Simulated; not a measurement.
# Rh2Sb2Sr, PBE: a self-consistent calculation at fixed positions

Program: an electronic-structure code (development build), plane waves with its own PAW datasets. The cell is a known structure type with other elements put in, then strained and with its atoms displaced. It was generated, and needn't be a real material.

## Input

Lengths are in Å, energies in eV and positions fractional. Keys for the starting density, mixing and convergence are left out.

```yaml
crystal:
  lattice:
    - [4.739033, 0.00431, -0.090169]
    - [-2.365784, 4.073414, 0.062609]
    - [-0.150218, 0.033712, 7.887597]
  atoms:
    - { symbol: Rh, position: [0.324059, 0.685223, 0.61981] }
    - { symbol: Rh, position: [0.669308, 0.330117, 0.39745] }
    - { symbol: Sb, position: [0.321204, 0.670919, 0.255317] }
    - { symbol: Sb, position: [0.708509, 0.346184, 0.741] }
    - { symbol: Sr, position: [0.027364, 0.063077, 0.009646] }
kpoints:
  mp_grid: { grid: [5, 5, 3], shift: [0.0, 0.5, 0.0] }
magnetization:
  spin_polarized: false
scf:
  occupations: { method: fermi_dirac }
  lower_state_search: "off"
hamiltonian:
  pseudopotentials: { kind: paw }
  xc: pbe
basis:
  ecutwfc: 420
```

## Result

- Free energy: -29319.6996 eV per cell, -5863.9399 eV per atom (its zero depends on the PAW datasets)
- Energy extrapolated to zero smearing: -29319.6204 eV per cell
- Valence electrons: 74
- k-points at the start of the run: 38
- Spin: not polarised

Electrons near each atom are the smooth valence density's integral over a sphere (radii in Å: Rh 1.40, Sb 1.40, Sr 1.40). The spheres may overlap, only waves up to 11 Å⁻¹ are summed, and the values aren't ionic charges.

| Atom | Electrons |
|---|---|
| Rh 1 | 15.89 |
| Rh 2 | 15.88 |
| Sb 3 | 13.04 |
| Sb 4 | 13.08 |
| Sr 5 | 8.01 |

Long-wave Fourier components of the smooth valence density, as its integral over the cell times exp(-iG·r), in electrons:

| h k l | d, Å | Re | Im |
|---|---|---|---|
| 0 0 1 | 7.883 | -16.9 | 0.77 |
| 1 0 0 | 4.099 | -13.7 | -0.64 |
| 1 -1 0 | 4.092 | -22.9 | 0.87 |
| 0 1 0 | 4.075 | -17.2 | -1.23 |
| 0 0 2 | 3.942 | -11.1 | -1.71 |
| 1 -1 -1 | 3.688 | 13.6 | 5.38 |
| 1 0 -1 | 3.680 | 19.8 | -3.08 |
| 0 1 1 | 3.633 | 16.8 | -2.61 |
| 0 1 -1 | 3.608 | 10.7 | -0.60 |
| 1 0 1 | 3.595 | 9.29 | -0.51 |
| 1 -1 1 | 3.578 | 20.0 | 0.43 |
| 1 -1 -2 | 2.893 | -2.35 | -2.53 |
| 1 0 -2 | 2.883 | 25.1 | 1.39 |
| 0 1 2 | 2.845 | 27.6 | -4.90 |

This state isn't known to be the ground state.
